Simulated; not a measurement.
# MnBr2, a composed functional: a self-consistent calculation at fixed positions

Program: an electronic-structure code (development build), plane waves with its own PAW datasets. The cell is a known structure type with other elements put in, at an estimated volume. It was generated, and needn't be a real material.

## Input

Lengths are in Å, energies in eV and positions fractional. Keys for the starting density, mixing and convergence are left out.

```yaml
crystal:
  lattice:
    - [3.837683, 0.0, 0.0]
    - [-1.918842, 3.323531, 0.0]
    - [0.0, -2.215684, 6.062967]
  atoms:
    - { symbol: Mn, position: [0.0, 0.0, 0.0] }
    - { symbol: Br, position: [0.25, 0.5, 0.75] }
    - { symbol: Br, position: [0.75, 0.5, 0.25] }
kpoints:
  mp_grid: { grid: [6, 6, 3], shift: [0.0, 0.5, 0.5] }
magnetization:
  spin_polarized: false
scf:
  occupations: { method: gaussian, width: 0.1336 }
  lower_state_search: "off"
hamiltonian:
  pseudopotentials: { kind: paw }
  xc: { exchange: r2scan, correlation: pbe }
basis:
  ecutwfc: 500
```

## Result

- Free energy: -9488.5719 eV per cell, -3162.8573 eV per atom (its zero depends on the PAW datasets)
- Energy extrapolated to zero smearing: -9488.5264 eV per cell
- Valence electrons: 29
- k-points at the start of the run: 33
- Spin: not polarised

Electrons near each atom are the smooth valence density's integral over a sphere (radii in Å: Mn 1.40, Br 1.40). The spheres may overlap, only waves up to 11 Å⁻¹ are summed, and the values aren't ionic charges.

| Atom | Electrons |
|---|---|
| Mn 1 | 13.94 |
| Br 2 | 6.10 |
| Br 3 | 6.10 |

Long-wave Fourier components of the smooth valence density, as its integral over the cell times exp(-iG·r), in electrons:

| h k l | d, Å | Re | Im |
|---|---|---|---|
| 0 0 1 | 6.063 | 13.4 | 0.00 |
| 1 0 0 | 3.269 | 10.8 | 0.00 |
| 1 -1 0 | 3.269 | 10.8 | 0.00 |
| 0 1 -1 | 3.269 | 10.8 | 0.00 |
| 0 1 0 | 3.122 | 4.45 | 0.00 |
| 1 0 -1 | 3.122 | 4.45 | 0.00 |
| 1 -1 1 | 3.122 | 4.45 | 0.00 |
| 0 0 2 | 3.031 | 4.62 | 0.00 |
| 0 1 -2 | 2.683 | 14.1 | 0.00 |
| 1 -1 -1 | 2.683 | 14.1 | 0.00 |
| 1 0 1 | 2.683 | 14.1 | 0.00 |
| 0 1 1 | 2.454 | 9.00 | 0.00 |
| 1 0 -2 | 2.454 | 9.00 | 0.00 |
| 1 -1 2 | 2.454 | 9.00 | 0.00 |

This state isn't known to be the ground state.
